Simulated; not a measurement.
# Al4P4, PBE: a self-consistent calculation at fixed positions

Program: an electronic-structure code (development build), plane waves with its own PAW datasets. The cell is strained, with displaced atoms. It was generated, and needn't be a real material.

## Input

Lengths are in Å, energies in eV and positions fractional. Keys for the starting density, mixing and convergence are left out.

```yaml
crystal:
  lattice:
    - [-2.751757, -0.000922, 2.751843]
    - [2.756299, -5.502079, 2.758229]
    - [2.751311, 5.495248, 2.749554]
  atoms:
    - { symbol: Al, position: [0.978941, 0.018272, 0.996357] }
    - { symbol: Al, position: [0.998522, 0.511405, 0.519637] }
    - { symbol: Al, position: [0.497288, 0.968452, 0.514398] }
    - { symbol: Al, position: [0.417309, 0.514315, 0.00958] }
    - { symbol: P, position: [0.008282, 0.128165, 0.372535] }
    - { symbol: P, position: [0.992308, 0.594641, 0.874462] }
    - { symbol: P, position: [0.470761, 0.116872, 0.875391] }
    - { symbol: P, position: [0.512559, 0.618176, 0.366644] }
kpoints:
  mp_grid: { grid: [5, 3, 3], shift: [0.5, 0.5, 0.0] }
magnetization:
  spin_polarized: false
scf:
  occupations: { method: fermi_dirac }
  lower_state_search: "off"
hamiltonian:
  pseudopotentials: { kind: paw }
  xc: pbe
basis:
  ecutwfc: 420
```

## Result

- Free energy: -5176.1329 eV per cell, -647.0166 eV per atom (its zero depends on the PAW datasets)
- Energy extrapolated to zero smearing: -5176.1325 eV per cell
- Valence electrons: 32
- k-points at the start of the run: 23
- Spin: not polarised

Electrons near each atom are the smooth valence density's integral over a sphere (radii in Å: Al 1.40, P 1.39). The spheres may overlap, only waves up to 11 Å⁻¹ are summed, and the values aren't ionic charges.

| Atom | Electrons |
|---|---|
| Al 1 | 2.26 |
| Al 2 | 2.28 |
| Al 3 | 2.28 |
| Al 4 | 2.48 |
| P 5 | 4.58 |
| P 6 | 4.84 |
| P 7 | 4.80 |
| P 8 | 4.81 |

Long-wave Fourier components of the smooth valence density, as its integral over the cell times exp(-iG·r), in electrons:

| h k l | d, Å | Re | Im |
|---|---|---|---|
| 0 1 0 | 6.362 | -0.50 | -0.19 |
| 0 0 1 | 6.351 | 0.17 | 0.13 |
| 0 1 -1 | 5.499 | -0.36 | -0.55 |
| 0 1 1 | 3.894 | 0.05 | -0.40 |
| 1 0 0 | 3.892 | 0.15 | -0.74 |
| 1 1 0 | 3.320 | -0.92 | -0.79 |
| 1 -1 0 | 3.319 | -0.01 | 0.42 |
| 0 2 -1 | 3.319 | 1.00 | -1.26 |
| 1 0 -1 | 3.319 | -0.21 | -0.68 |
| 1 0 1 | 3.318 | 0.37 | -0.34 |
| 0 1 -2 | 3.315 | -0.22 | 0.20 |
| 0 2 0 | 3.181 | 3.43 | -8.33 |
| 1 1 -1 | 3.177 | 1.69 | 8.76 |
| 1 -1 1 | 3.176 | 2.03 | -8.13 |

This state isn't known to be the ground state.
